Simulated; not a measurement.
# TlCs2F6Bi, r2SCAN: a self-consistent calculation at fixed positions

Program: an electronic-structure code (development build), plane waves with its own PAW datasets. The cell is strained, with displaced atoms. It was generated, and needn't be a real material.

## Input

Lengths are in Å, energies in eV and positions fractional. Keys for the starting density, mixing and convergence are left out.

```yaml
crystal:
  lattice:
    - [-0.066232, 4.815544, 4.706169]
    - [4.790128, -0.046615, 4.686552]
    - [4.840869, 4.846668, -0.097355]
  atoms:
    - { symbol: Tl, position: [0.480176, 0.528146, 0.504904] }
    - { symbol: Cs, position: [0.212245, 0.262463, 0.240647] }
    - { symbol: Cs, position: [0.762853, 0.757368, 0.761306] }
    - { symbol: F, position: [0.75872, 0.19983, 0.255285] }
    - { symbol: F, position: [0.216393, 0.784538, 0.24822] }
    - { symbol: F, position: [0.222946, 0.775618, 0.766681] }
    - { symbol: F, position: [0.7374, 0.220352, 0.798898] }
    - { symbol: F, position: [0.249434, 0.198191, 0.785905] }
    - { symbol: F, position: [0.785153, 0.76445, 0.214371] }
    - { symbol: Bi, position: [0.022522, 0.990655, 0.993038] }
kpoints:
  mp_grid: { grid: [3, 3, 3], shift: [0.0, 0.0, 0.0] }
magnetization:
  spin_polarized: false
scf:
  occupations: { method: fermi_dirac }
  lower_state_search: "off"
hamiltonian:
  pseudopotentials: { kind: paw }
  xc: r2scan
basis:
  ecutwfc: 500
```

## Result

- Free energy: -40108.1034 eV per cell, -4010.8103 eV per atom (its zero depends on the PAW datasets)
- Energy extrapolated to zero smearing: -40108.1034 eV per cell
- Valence electrons: 88
- k-points at the start of the run: 14
- Spin: not polarised

Electrons near each atom are the smooth valence density's integral over a sphere (radii in Å: Tl 1.40, Cs 1.40, F 0.96, Bi 1.40). The spheres may overlap, only waves up to 11 Å⁻¹ are summed, and the values aren't ionic charges.

| Atom | Electrons |
|---|---|
| Tl 1 | 11.19 |
| Cs 2 | 6.67 |
| Cs 3 | 6.67 |
| F 4 | 6.70 |
| F 5 | 6.73 |
| F 6 | 6.74 |
| F 7 | 6.69 |
| F 8 | 6.76 |
| F 9 | 6.73 |
| Bi 10 | 12.79 |

Long-wave Fourier components of the smooth valence density, as its integral over the cell times exp(-iG·r), in electrons:

| h k l | d, Å | Re | Im |
|---|---|---|---|
| 0 0 1 | 5.630 | 7.67 | 0.42 |
| 1 0 0 | 5.581 | 7.06 | -2.58 |
| 0 1 0 | 5.550 | 9.82 | 2.97 |
| 1 1 1 | 5.478 | 2.48 | 0.54 |
| 1 0 1 | 4.854 | 23.1 | -2.47 |
| 0 1 1 | 4.848 | 22.8 | -0.86 |
| 1 1 0 | 4.744 | 23.0 | 1.77 |
| 1 -1 0 | 3.436 | 12.7 | -2.63 |
| 1 0 -1 | 3.433 | 12.6 | 3.38 |
| 1 1 2 | 3.424 | 12.6 | 1.25 |
| 0 1 -1 | 3.420 | 14.0 | -2.48 |
| 2 1 1 | 3.365 | 11.8 | 0.51 |
| 1 2 1 | 3.350 | 13.1 | -5.52 |
| 0 1 2 | 2.939 | 0.84 | 2.92 |

This state isn't known to be the ground state.
